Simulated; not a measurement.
# O4F4In4, a composed functional: a self-consistent calculation at fixed positions

Program: an electronic-structure code (development build), plane waves with its own PAW datasets. The cell is a slab in vacuum. It was generated, and needn't be a real material.

## Input

Lengths are in Å, energies in eV and positions fractional. Keys for the starting density, mixing and convergence are left out.

```yaml
crystal:
  lattice:
    - [5.361121, 0.0, 0.0]
    - [-0.935269, 5.235048, 0.0]
    - [0.0, 0.0, 21.22542597]
  atoms:
    - { symbol: O, position: [0.147825, 0.413031, 0.5995369] }
    - { symbol: O, position: [0.16245, 0.45296, 0.46526001] }
    - { symbol: O, position: [0.681125, 0.435775, 0.5946502] }
    - { symbol: O, position: [0.206893, 0.926597, 0.47911072] }
    - { symbol: F, position: [0.712128, 0.633319, 0.46531915] }
    - { symbol: F, position: [0.507382, 0.941559, 0.59079761] }
    - { symbol: F, position: [0.960072, 0.923775, 0.58056292] }
    - { symbol: F, position: [0.620841, 0.170522, 0.48251215] }
    - { symbol: In, position: [0.979583, 0.607619, 0.54333396] }
    - { symbol: In, position: [0.364065, 0.180562, 0.54168901] }
    - { symbol: In, position: [0.418925, 0.774866, 0.40046311] }
    - { symbol: In, position: [0.995566, 0.125861, 0.41332617] }
kpoints:
  mp_grid: { grid: [4, 4, 1], shift: [0.0, 0.0, 0.0] }
magnetization:
  spin_polarized: false
scf:
  occupations: { method: gaussian, width: 0.1764 }
  lower_state_search: "off"
hamiltonian:
  pseudopotentials: { kind: paw }
  xc: { exchange: pbe, correlation: pbe }
efield:
  axis: 3
  dipole_correction: true
  amplitude: -0.092
basis:
  ecutwfc: 420
```

## Result

- Free energy: -27883.7693 eV per cell, -2323.6474 eV per atom (its zero depends on the PAW datasets)
- Energy extrapolated to zero smearing: -27883.6809 eV per cell
- Valence electrons: 104
- k-points at the start of the run: 10
- Spin: not polarised

Electrons near each atom are the smooth valence density's integral over a sphere (radii in Å: O 0.95, F 0.96, In 1.40). The spheres may overlap, only waves up to 11 Å⁻¹ are summed, and the values aren't ionic charges.

| Atom | Electrons |
|---|---|
| O 1 | 5.45 |
| O 2 | 5.57 |
| O 3 | 5.36 |
| O 4 | 5.68 |
| F 5 | 6.67 |
| F 6 | 6.66 |
| F 7 | 6.72 |
| F 8 | 6.77 |
| In 9 | 12.16 |
| In 10 | 12.12 |
| In 11 | 11.24 |
| In 12 | 11.33 |

Long-wave Fourier components of the smooth valence density, as its integral over the cell times exp(-iG·r), in electrons:

| h k l | d, Å | Re | Im |
|---|---|---|---|
| 0 0 1 | 21.225 | -93.2 | 2.46 |
| 0 0 2 | 10.613 | 65.1 | -4.81 |
| 0 0 3 | 7.075 | -29.7 | 6.39 |
| 0 0 4 | 5.306 | -1.32 | -6.24 |
| 1 0 0 | 5.278 | 3.62 | -7.89 |
| 0 1 0 | 5.235 | 5.97 | 0.43 |
| 1 0 1 | 5.122 | -5.80 | 8.12 |
| 1 0 -1 | 5.122 | -1.50 | 5.82 |
| 0 1 1 | 5.083 | -1.48 | -3.78 |
| 0 1 -1 | 5.083 | -8.30 | 4.37 |
| 1 0 2 | 4.726 | 6.55 | -6.39 |
| 1 0 -2 | 4.726 | 0.46 | -2.86 |
| 0 1 2 | 4.695 | -3.06 | 4.03 |
| 0 1 -2 | 4.695 | 7.14 | -8.17 |

This state isn't known to be the ground state.
